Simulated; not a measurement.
# Ba2ZnN2, r2SCAN0: a self-consistent calculation at fixed positions

Program: an electronic-structure code (development build), plane waves with its own PAW datasets. The cell is strained, with displaced atoms. It was generated, and needn't be a real material.

## Input

Lengths are in Å, energies in eV and positions fractional. Keys for the starting density, mixing and convergence are left out.

```yaml
crystal:
  lattice:
    - [0.016938, 4.127209, -0.016779]
    - [4.002623, 0.016938, -0.022899]
    - [2.04578, 2.098452, -6.383027]
  atoms:
    - { symbol: Ba, position: [0.321854, 0.322393, 0.328664] }
    - { symbol: Ba, position: [0.673931, 0.670261, 0.675748] }
    - { symbol: Zn, position: [0.966816, 0.947384, 0.020584] }
    - { symbol: "N", position: [0.135817, 0.179145, 0.725876] }
    - { symbol: "N", position: [0.897721, 0.885937, 0.267954] }
kpoints:
  mp_grid: { grid: [3, 3, 2], shift: [0, 0, 0] }
magnetization:
  spin_polarized: false
scf:
  occupations: { method: methfessel_paxton, width: 0.0671 }
hamiltonian:
  pseudopotentials: { kind: paw }
  xc: r2scan0
basis:
  ecutwfc: 500
```

## Result

The hybrid ran on the mesh above. Its free energy and density were then corrected to a 5×5×3 mesh, by adding the change that an r2SCAN run showed between the two meshes.

- Free energy: -16024.2260 eV per cell, -3204.8452 eV per atom (its zero depends on the PAW datasets)
- Valence electrons: 42
- k-points at the start of the run: 10
- Spin: not polarised

Electrons near each atom are the smooth valence density's integral over a sphere (radii in Å: Ba 1.40, Zn 1.40, N 1.02). The spheres may overlap, only waves up to 11 Å⁻¹ are summed, and the values aren't ionic charges.

| Atom | Electrons |
|---|---|
| Ba 1 | 7.44 |
| Ba 2 | 7.43 |
| Zn 3 | 12.47 |
| N 4 | 4.78 |
| N 5 | 5.03 |

Long-wave Fourier components of the smooth valence density, as the integral over the cell of the density times exp(-iG·r), in electrons:

| h k l | d, Å | Re | Im |
|---|---|---|---|
| 0 0 1 | 6.363 | 2.47 | -1.29 |
| 1 0 1 | 3.935 | 8.47 | 0.34 |
| 1 0 0 | 3.916 | 11.0 | 1.25 |
| 0 1 1 | 3.830 | 9.45 | 0.73 |
| 0 1 0 | 3.806 | 9.39 | 1.91 |
| 0 0 2 | 3.181 | -3.56 | -2.41 |
| 1 0 2 | 2.970 | 8.77 | -0.11 |
| 1 0 -1 | 2.946 | 9.12 | 3.62 |
| 0 1 2 | 2.928 | 9.32 | 1.44 |
| 0 1 -1 | 2.895 | 7.95 | 5.22 |
| 1 1 1 | 2.885 | 20.4 | 1.45 |
| 1 -1 0 | 2.861 | 21.1 | -0.40 |
| 1 1 2 | 2.641 | 4.65 | 2.38 |
| 1 1 0 | 2.614 | 2.97 | 4.10 |

This state isn't known to be the ground state.
